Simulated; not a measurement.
# O4IPrBi2Pt3Lu, a composed functional: a self-consistent calculation at fixed positions

Program: an electronic-structure code (development build), plane waves with its own PAW datasets. The cell is a stack of two films. It was generated, and needn't be a real material.

## Input

Lengths are in Å, energies in eV and positions fractional. Keys for the starting density, mixing and convergence are left out.

```yaml
crystal:
  lattice:
    - [3.986151, -0.035977, 0.047388]
    - [0.035977, -4.018951, -0.009194]
    - [0.17164, 0.033302, 14.66995]
  atoms:
    - { symbol: O, position: [0.379915, 0.341836, 0.165283] }
    - { symbol: O, position: [0.782364, 0.835328, 0.150057] }
    - { symbol: O, position: [0.306005, 0.365369, 0.366769] }
    - { symbol: O, position: [0.797535, 0.820437, 0.334391] }
    - { symbol: I, position: [0.288234, 0.841464, 0.580272] }
    - { symbol: Pr, position: [0.32964, 0.93886, 0.274002] }
    - { symbol: Bi, position: [0.846691, 0.402837, 0.075209] }
    - { symbol: Bi, position: [0.772815, 0.336391, 0.429912] }
    - { symbol: Pt, position: [0.131742, 0.268901, 0.925068] }
    - { symbol: Pt, position: [0.600254, 0.878239, 0.907721] }
    - { symbol: Pt, position: [0.053419, 0.831241, 0.771362] }
    - { symbol: Lu, position: [0.686348, 0.321069, 0.778687] }
kpoints:
  mp_grid: { grid: [5, 5, 2], shift: [0.5, 0.5, 0.0] }
magnetization:
  spin_polarized: false
scf:
  occupations: { method: fermi_dirac }
  lower_state_search: "off"
hamiltonian:
  pseudopotentials: { kind: paw }
  xc:
    exchange: { pbe: { weight: 1.0, kappa: 0.473, mu: 0.2008 } }
    correlation: { pbe: { weight: 1.0, beta: 0.0882 } }
total_charge: -2
basis:
  ecutwfc: 420
```

## Result

- Free energy: -93349.2604 eV per cell, -7779.1050 eV per atom (its zero depends on the PAW datasets)
- Energy extrapolated to zero smearing: -93349.0024 eV per cell
- Valence electrons: 165
- k-points at the start of the run: 26
- Spin: not polarised

Electrons near each atom are the smooth valence density's integral over a sphere (radii in Å: O 0.95, I 1.40, Pr 1.40, Bi 1.40, Pt 1.40, Lu 1.40). The spheres may overlap, only waves up to 11 Å⁻¹ are summed, and the values aren't ionic charges.

| Atom | Electrons |
|---|---|
| O 1 | 5.61 |
| O 2 | 5.64 |
| O 3 | 5.75 |
| O 4 | 5.70 |
| I 5 | 15.15 |
| Pr 6 | 10.72 |
| Bi 7 | 12.95 |
| Bi 8 | 12.88 |
| Pt 9 | 17.28 |
| Pt 10 | 17.23 |
| Pt 11 | 17.28 |
| Lu 12 | 23.39 |

Long-wave Fourier components of the smooth valence density, as its integral over the cell times exp(-iG·r), in electrons:

| h k l | d, Å | Re | Im |
|---|---|---|---|
| 0 0 1 | 14.667 | 20.2 | 22.6 |
| 0 0 2 | 7.333 | -15.5 | 30.9 |
| 0 0 3 | 4.889 | -15.7 | -8.02 |
| 0 1 0 | 4.018 | 5.44 | -10.2 |
| 1 0 0 | 3.985 | 0.79 | 12.8 |
| 0 1 -1 | 3.880 | -1.80 | -17.4 |
| 0 1 1 | 3.871 | -2.67 | -6.33 |
| 1 0 1 | 3.869 | 0.53 | 16.7 |
| 1 0 -1 | 3.823 | 9.90 | 7.43 |
| 0 0 4 | 3.667 | -5.21 | -10.2 |
| 1 0 2 | 3.537 | -7.87 | -8.43 |
| 0 1 -2 | 3.531 | -20.5 | -8.33 |
| 0 1 2 | 3.517 | 8.68 | -1.71 |
| 1 0 -2 | 3.467 | 13.6 | -4.49 |

This state isn't known to be the ground state.
